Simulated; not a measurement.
# P2Li6, r2SCAN: a self-consistent calculation at fixed positions

Program: an electronic-structure code (development build), plane waves with its own PAW datasets. The cell is a crystal's, with a point defect. It was generated, and needn't be a real material.

## Input

Lengths are in Å, energies in eV and positions fractional. Keys for the starting density, mixing and convergence are left out.

```yaml
crystal:
  lattice:
    - [2.156288, 3.68952, 0.086582]
    - [-2.173998, 3.699745, -0.031067]
    - [0.209114, 0.05697, 7.577889]
  atoms:
    - { symbol: P, position: [0.304332, 0.313488, 0.214211] }
    - { symbol: Li, position: [0.675233, 0.672362, 0.798266] }
    - { symbol: Li, position: [0.961886, 0.03994, 0.25866] }
    - { symbol: Li, position: [0.978406, 0.086974, 0.741956] }
    - { symbol: Li, position: [0.305914, 0.347914, 0.559201] }
    - { symbol: Li, position: [0.577474, 0.725262, 0.109779] }
    - { symbol: P, position: [0.369876, 0.315604, 0.883943] }
    - { symbol: Li, position: [0.636758, 0.667282, 0.412809] }
kpoints:
  mp_grid: { grid: [5, 5, 3], shift: [0.0, 0.0, 0.0] }
magnetization:
  spin_polarized: false
scf:
  occupations: { method: fermi_dirac }
  lower_state_search: "off"
hamiltonian:
  pseudopotentials: { kind: paw }
  xc: r2scan
basis:
  ecutwfc: 500
```

## Result

- Free energy: -2752.2621 eV per cell, -344.0328 eV per atom (its zero depends on the PAW datasets)
- Energy extrapolated to zero smearing: -2752.2449 eV per cell
- Valence electrons: 28
- k-points at the start of the run: 38
- Spin: not polarised

Electrons near each atom are the smooth valence density's integral over a sphere (radii in Å: P 1.39, Li 1.40). The spheres may overlap, only waves up to 11 Å⁻¹ are summed, and the values aren't ionic charges.

| Atom | Electrons |
|---|---|
| P 1 | 4.52 |
| Li 2 | 2.91 |
| Li 3 | 2.93 |
| Li 4 | 2.79 |
| Li 5 | 2.73 |
| Li 6 | 2.86 |
| P 7 | 4.46 |
| Li 8 | 2.63 |

Long-wave Fourier components of the smooth valence density, as its integral over the cell times exp(-iG·r), in electrons:

| h k l | d, Å | Re | Im |
|---|---|---|---|
| 0 0 1 | 7.569 | 1.97 | -0.85 |
| 0 0 2 | 3.784 | -5.35 | 1.22 |
| 0 1 0 | 3.741 | -1.77 | -2.57 |
| 1 0 0 | 3.724 | -3.45 | -1.17 |
| 1 1 0 | 3.694 | -2.70 | -0.61 |
| 1 0 1 | 3.417 | -1.98 | 0.29 |
| 0 1 -1 | 3.408 | -0.58 | 0.71 |
| 1 1 1 | 3.340 | -0.80 | 0.20 |
| 0 1 1 | 3.303 | 1.26 | -0.40 |
| 1 1 -1 | 3.300 | -0.10 | -0.08 |
| 1 0 -1 | 3.271 | -0.93 | -0.39 |
| 1 0 2 | 2.730 | -5.54 | -1.50 |
| 0 1 -2 | 2.715 | -2.41 | 1.72 |
| 1 1 2 | 2.664 | -1.97 | 1.25 |

This state isn't known to be the ground state.
